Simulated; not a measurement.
# Er4In2Ge4, a composed functional: a self-consistent calculation at fixed positions

Program: an electronic-structure code (development build), plane waves with its own PAW datasets. The cell is a known structure type with other elements put in, then strained and with its atoms displaced. It was generated, and needn't be a real material.

## Input

Lengths are in Å, energies in eV and positions fractional. Keys for the starting density, mixing and convergence are left out.

```yaml
crystal:
  lattice:
    - [7.04551, -0.002549, 0.00239]
    - [-0.002549, 7.121121, 0.011625]
    - [0.00137, 0.006665, 4.09409]
  atoms:
    - { symbol: Er, position: [0.159479, 0.703105, 0.504812] }
    - { symbol: Er, position: [0.29456, 0.169521, 0.507146] }
    - { symbol: Er, position: [0.848026, 0.296554, 0.513718] }
    - { symbol: Er, position: [0.674416, 0.831511, 0.595384] }
    - { symbol: In, position: [0.941539, 0.003517, 0.029257] }
    - { symbol: In, position: [0.508598, 0.537817, 0.985363] }
    - { symbol: Ge, position: [0.394036, 0.833245, 0.076734] }
    - { symbol: Ge, position: [0.090017, 0.382025, 0.977779] }
    - { symbol: Ge, position: [0.62956, 0.137418, 0.922176] }
    - { symbol: Ge, position: [0.857535, 0.588616, 0.001241] }
kpoints:
  mp_grid: { grid: [3, 3, 5], shift: [0.0, 0.0, 0.0] }
magnetization:
  spin_polarized: false
scf:
  occupations: { method: fermi_dirac }
  lower_state_search: standard
hamiltonian:
  pseudopotentials: { kind: paw }
  xc: { exchange: r2scan, correlation: pbe }
basis:
  ecutwfc: 500
```

## Result

- Free energy: -76813.6483 eV per cell, -7681.3648 eV per atom (its zero depends on the PAW datasets)
- Energy extrapolated to zero smearing: -76812.9380 eV per cell
- Valence electrons: 170
- k-points at the start of the run: 23
- Spin: not polarised

Electrons near each atom are the smooth valence density's integral over a sphere (radii in Å: Er 1.40, In 1.40, Ge 1.40). The spheres may overlap, only waves up to 11 Å⁻¹ are summed, and the values aren't ionic charges.

| Atom | Electrons |
|---|---|
| Er 1 | 20.08 |
| Er 2 | 19.95 |
| Er 3 | 20.28 |
| Er 4 | 20.24 |
| In 5 | 11.71 |
| In 6 | 11.75 |
| Ge 7 | 13.42 |
| Ge 8 | 13.45 |
| Ge 9 | 13.35 |
| Ge 10 | 13.49 |

Long-wave Fourier components of the smooth valence density, as its integral over the cell times exp(-iG·r), in electrons:

| h k l | d, Å | Re | Im |
|---|---|---|---|
| 0 1 0 | 7.121 | 2.61 | 1.90 |
| 1 0 0 | 7.045 | 6.90 | 7.45 |
| 1 -1 0 | 5.010 | -20.1 | 12.8 |
| 1 1 0 | 5.007 | -13.5 | -9.56 |
| 0 0 1 | 4.094 | -4.51 | 13.2 |
| 0 2 0 | 3.561 | -28.6 | -4.44 |
| 0 1 1 | 3.554 | -8.36 | 5.51 |
| 0 1 -1 | 3.544 | -13.3 | 2.18 |
| 1 0 1 | 3.541 | -19.8 | 7.28 |
| 1 0 -1 | 3.539 | 7.13 | 15.1 |
| 2 0 0 | 3.523 | -15.7 | 1.37 |
| 1 -2 0 | 3.179 | 12.7 | 5.19 |
| 1 2 0 | 3.177 | -11.2 | 13.3 |
| 1 1 1 | 3.174 | -2.00 | -11.7 |

This state isn't known to be the ground state.
